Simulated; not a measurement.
# Rb4ZnGe2, PBE: a self-consistent calculation at fixed positions

Program: an electronic-structure code (development build), plane waves with its own PAW datasets. The cell is a known structure type with other elements put in, then strained and with its atoms displaced. It was generated, and needn't be a real material.

## Input

Lengths are in Å, energies in eV and positions fractional. Keys for the starting density, mixing and convergence are left out.

```yaml
crystal:
  lattice:
    - [6.141966, -0.036806, 0.054694]
    - [3.038677, 5.270116, -0.046273]
    - [3.145358, 1.612131, 9.531003]
  atoms:
    - { symbol: Rb, position: [0.801445, 0.798498, 0.628624] }
    - { symbol: Rb, position: [0.257181, 0.234098, 0.360987] }
    - { symbol: Rb, position: [0.524606, 0.63829, 0.19484] }
    - { symbol: Rb, position: [0.340572, 0.405529, 0.846502] }
    - { symbol: Zn, position: [0.97715, 0.051802, 0.998592] }
    - { symbol: Ge, position: [0.89773, 0.894154, 0.25621] }
    - { symbol: Ge, position: [0.088846, 0.087938, 0.730884] }
kpoints:
  mp_grid: { grid: [4, 4, 2], shift: [0.0, 0.5, 0.0] }
magnetization:
  spin_polarized: false
scf:
  occupations: { method: fermi_dirac }
  lower_state_search: "off"
hamiltonian:
  pseudopotentials: { kind: paw }
  xc: pbe
basis:
  ecutwfc: 420
```

## Result

- Free energy: -24977.7322 eV per cell, -3568.2475 eV per atom (its zero depends on the PAW datasets)
- Energy extrapolated to zero smearing: -24977.6258 eV per cell
- Valence electrons: 76
- k-points at the start of the run: 16
- Spin: not polarised

Electrons near each atom are the smooth valence density's integral over a sphere (radii in Å: Rb 1.40, Zn 1.40, Ge 1.40). The spheres may overlap, only waves up to 11 Å⁻¹ are summed, and the values aren't ionic charges.

| Atom | Electrons |
|---|---|
| Rb 1 | 7.46 |
| Rb 2 | 7.46 |
| Rb 3 | 7.47 |
| Rb 4 | 7.45 |
| Zn 5 | 11.12 |
| Ge 6 | 12.73 |
| Ge 7 | 12.68 |

Long-wave Fourier components of the smooth valence density, as its integral over the cell times exp(-iG·r), in electrons:

| h k l | d, Å | Re | Im |
|---|---|---|---|
| 0 0 1 | 9.524 | 5.95 | -1.30 |
| 0 1 0 | 5.224 | 23.1 | -1.15 |
| 1 0 0 | 5.219 | 22.5 | -2.48 |
| 1 1 1 | 5.197 | 27.6 | -1.49 |
| 1 0 1 | 5.049 | 13.0 | 4.53 |
| 1 1 0 | 4.953 | 10.3 | 3.33 |
| 0 1 1 | 4.914 | 14.0 | -2.15 |
| 0 0 2 | 4.762 | -21.8 | 0.03 |
| 0 1 -1 | 4.307 | -9.40 | -4.34 |
| 1 1 2 | 4.250 | -7.49 | -5.06 |
| 1 0 -1 | 4.217 | -5.99 | -5.57 |
| 1 0 2 | 3.959 | 10.2 | -0.54 |
| 1 1 -1 | 3.877 | 6.96 | -1.72 |
| 0 1 2 | 3.828 | 9.36 | -10.0 |

This state isn't known to be the ground state.
